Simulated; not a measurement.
# SHo, PBE: a self-consistent calculation at fixed positions

Program: an electronic-structure code (development build), plane waves with its own PAW datasets. The cell matches entry 1538303 of the Crystallography Open Database, at 1.003 times its volume per atom.

## Input

Lengths are in Å, energies in eV and positions fractional. Keys for the starting density, mixing and convergence are left out.

```yaml
crystal:
  lattice:
    - [0.0, 2.721675, 2.721675]
    - [2.721675, 0.0, 2.721675]
    - [2.721675, 2.721675, 0.0]
  atoms:
    - { symbol: S, position: [0.5, 0.5, 0.5] }
    - { symbol: Ho, position: [0.0, 0.0, 0.0] }
kpoints:
  mp_grid: { grid: [6, 6, 6], shift: [0.0, 0.0, 0.0] }
magnetization:
  spin_polarized: false
scf:
  occupations: { method: fermi_dirac }
  lower_state_search: "off"
hamiltonian:
  pseudopotentials: { kind: paw }
  xc: pbe
basis:
  ecutwfc: 420
```

## Result

- Free energy: -12223.4279 eV per cell, -6111.7140 eV per atom (its zero depends on the PAW datasets)
- Energy extrapolated to zero smearing: -12223.1098 eV per cell
- Valence electrons: 27
- k-points at the start of the run: 16
- Spin: not polarised

Electrons near each atom are the smooth valence density's integral over a sphere (radii in Å: S 1.32, Ho 1.40). The spheres may overlap, only waves up to 11 Å⁻¹ are summed, and the values aren't ionic charges.

| Atom | Electrons |
|---|---|
| S 1 | 5.55 |
| Ho 2 | 19.08 |

Long-wave Fourier components of the smooth valence density, as its integral over the cell times exp(-iG·r), in electrons:

| h k l | d, Å | Re | Im |
|---|---|---|---|
| 0 0 1 | 3.143 | 11.1 | 0.00 |
| 0 1 0 | 3.143 | 11.1 | 0.00 |
| 1 0 0 | 3.143 | 11.1 | 0.00 |
| 1 1 1 | 3.143 | 11.1 | 0.00 |
| 0 1 1 | 2.722 | 14.9 | 0.00 |
| 1 0 1 | 2.722 | 14.9 | 0.00 |
| 1 1 0 | 2.722 | 14.9 | 0.00 |
| 0 1 -1 | 1.925 | 9.62 | 0.00 |
| 1 0 -1 | 1.925 | 9.62 | 0.00 |
| 1 1 2 | 1.925 | 9.62 | 0.00 |
| 1 -1 0 | 1.925 | 9.62 | 0.00 |
| 1 2 1 | 1.925 | 9.62 | 0.00 |
| 2 1 1 | 1.925 | 9.62 | 0.00 |
| 1 1 -1 | 1.641 | 6.98 | 0.00 |

This state isn't known to be the ground state.
